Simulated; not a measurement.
# KCd4P3, PBEsol: a self-consistent calculation at fixed positions

Program: an electronic-structure code (development build), plane waves with its own PAW datasets. The cell is a known structure type with other elements put in, at an estimated volume, with no exact symmetry. It was generated, and needn't be a real material.

## Input

Lengths are in Å, energies in eV and positions fractional. Keys for the starting density, mixing and convergence are left out.

```yaml
crystal:
  lattice:
    - [4.28696452, 0.02514725, 0.03107091]
    - [-2.12170415, 3.66217576, -0.01031728]
    - [-2.05205011, 1.22866712, 11.60413819]
  atoms:
    - { symbol: K, position: [0.456798, 0.481415, 0.527732] }
    - { symbol: Cd, position: [0.054211, 0.912978, 0.291013] }
    - { symbol: Cd, position: [0.882083, 0.067718, 0.739628] }
    - { symbol: Cd, position: [0.410029, 0.695842, 0.935288] }
    - { symbol: Cd, position: [0.691153, 0.330135, 0.09949] }
    - { symbol: P, position: [0.328435, 0.885648, 0.65314] }
    - { symbol: P, position: [0.785208, 0.275593, 0.294426] }
    - { symbol: P, position: [0.09412, 0.103792, 0.99443] }
kpoints:
  mp_grid: { grid: [5, 5, 2], shift: [0.5, 0.0, 0.5] }
magnetization:
  spin_polarized: false
scf:
  occupations: { method: fermi_dirac, width: 0.1112 }
  lower_state_search: "off"
hamiltonian:
  pseudopotentials: { kind: paw }
  xc: pbesol
basis:
  ecutwfc: 420
```

## Result

- Free energy: -36470.5297 eV per cell, -4558.8162 eV per atom (its zero depends on the PAW datasets)
- Energy extrapolated to zero smearing: -36470.5095 eV per cell
- Valence electrons: 104
- k-points at the start of the run: 25
- Spin: not polarised

Electrons near each atom are the smooth valence density's integral over a sphere (radii in Å: K 1.40, Cd 1.40, P 1.39). The spheres may overlap, only waves up to 11 Å⁻¹ are summed, and the values aren't ionic charges.

| Atom | Electrons |
|---|---|
| K 1 | 8.02 |
| Cd 2 | 18.97 |
| Cd 3 | 18.88 |
| Cd 4 | 18.94 |
| Cd 5 | 19.00 |
| P 6 | 4.62 |
| P 7 | 4.86 |
| P 8 | 4.75 |

Long-wave Fourier components of the smooth valence density, as its integral over the cell times exp(-iG·r), in electrons:

| h k l | d, Å | Re | Im |
|---|---|---|---|
| 0 0 1 | 11.617 | 19.5 | -2.04 |
| 0 0 2 | 5.809 | -9.17 | -1.47 |
| 0 0 3 | 3.872 | 16.8 | 1.59 |
| 1 0 0 | 3.706 | 2.90 | 8.29 |
| 1 -1 -1 | 3.659 | 22.1 | 3.28 |
| 0 1 0 | 3.653 | 12.0 | -0.54 |
| 1 0 -1 | 3.629 | -13.1 | 12.2 |
| 1 -1 0 | 3.612 | 5.74 | 5.58 |
| 0 1 1 | 3.597 | -11.0 | 4.09 |
| 1 0 1 | 3.440 | -11.2 | -1.46 |
| 0 1 -1 | 3.382 | -4.90 | -4.53 |
| 1 -1 -2 | 3.380 | 5.45 | -5.44 |
| 1 -1 1 | 3.272 | -49.1 | 7.94 |
| 1 0 -2 | 3.264 | -53.3 | -14.6 |

This state isn't known to be the ground state.
